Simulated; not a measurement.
# K2Sb2Al2O7, r2SCAN: a self-consistent calculation at fixed positions

Program: an electronic-structure code (development build), plane waves with its own PAW datasets. The cell is a slab in vacuum. It was generated, and needn't be a real material.

## Input

Lengths are in Å, energies in eV and positions fractional. Keys for the starting density, mixing and convergence are left out.

```yaml
crystal:
  lattice:
    - [5.694389, 0.0, 0.0]
    - [0.043147, 8.077281, 0.0]
    - [0.0, 0.0, 21.13579579]
  atoms:
    - { symbol: K, position: [0.892485, 0.397294, 0.59783866] }
    - { symbol: K, position: [0.383898, 0.601537, 0.52498821] }
    - { symbol: Sb, position: [0.880829, 0.866101, 0.59781741] }
    - { symbol: Sb, position: [0.394479, 0.16103, 0.52259255] }
    - { symbol: Al, position: [0.870844, 0.784704, 0.44255837] }
    - { symbol: Al, position: [0.860431, 0.217941, 0.43721388] }
    - { symbol: O, position: [0.115799, 0.713124, 0.40216134] }
    - { symbol: O, position: [0.874545, 0.72198, 0.52440482] }
    - { symbol: O, position: [0.620983, 0.711815, 0.40270225] }
    - { symbol: O, position: [0.631018, 0.298811, 0.48204599] }
    - { symbol: O, position: [0.094794, 0.305352, 0.4884535] }
    - { symbol: O, position: [0.39005, 0.275949, 0.58923976] }
    - { symbol: O, position: [0.878107, 0.991738, 0.43695242] }
kpoints:
  mp_grid: { grid: [3, 3, 1], shift: [0.5, 0.0, 0.0] }
magnetization:
  spin_polarized: false
scf:
  occupations: { method: gaussian, width: 0.0506 }
  lower_state_search: "off"
hamiltonian:
  pseudopotentials: { kind: paw }
  xc: r2scan
efield:
  axis: 3
  dipole_correction: true
  amplitude: -0.004
basis:
  ecutwfc: 500
```

## Result

- Free energy: -21140.4215 eV per cell, -1626.1863 eV per atom (its zero depends on the PAW datasets)
- Energy extrapolated to zero smearing: -21140.4089 eV per cell
- Valence electrons: 96
- k-points at the start of the run: 5
- Spin: not polarised

Electrons near each atom are the smooth valence density's integral over a sphere (radii in Å: K 1.40, Sb 1.40, Al 1.40, O 0.95). The spheres may overlap, only waves up to 11 Å⁻¹ are summed, and the values aren't ionic charges.

| Atom | Electrons |
|---|---|
| K 1 | 7.81 |
| K 2 | 7.80 |
| Sb 3 | 13.09 |
| Sb 4 | 13.94 |
| Al 5 | 4.67 |
| Al 6 | 3.12 |
| O 7 | 5.46 |
| O 8 | 5.74 |
| O 9 | 5.45 |
| O 10 | 5.80 |
| O 11 | 5.65 |
| O 12 | 5.87 |
| O 13 | 5.79 |

Long-wave Fourier components of the smooth valence density, as its integral over the cell times exp(-iG·r), in electrons:

| h k l | d, Å | Re | Im |
|---|---|---|---|
| 0 0 1 | 21.136 | -86.2 | 8.60 |
| 0 0 2 | 10.568 | 60.8 | -13.8 |
| 0 1 0 | 8.077 | 1.77 | -0.54 |
| 0 1 1 | 7.545 | 4.56 | 3.08 |
| 0 1 -1 | 7.545 | -7.31 | 2.52 |
| 0 0 3 | 7.045 | -29.8 | 14.2 |
| 0 1 2 | 6.417 | -9.09 | -8.33 |
| 0 1 -2 | 6.417 | 9.74 | -8.47 |
| 1 0 0 | 5.694 | 6.35 | 8.26 |
| 1 0 1 | 5.498 | -5.65 | -3.80 |
| 1 0 -1 | 5.498 | -2.27 | -8.20 |
| 0 1 3 | 5.309 | 10.0 | 13.3 |
| 0 1 -3 | 5.309 | -7.79 | 15.7 |
| 0 0 4 | 5.284 | 4.04 | -10.6 |

This state isn't known to be the ground state.
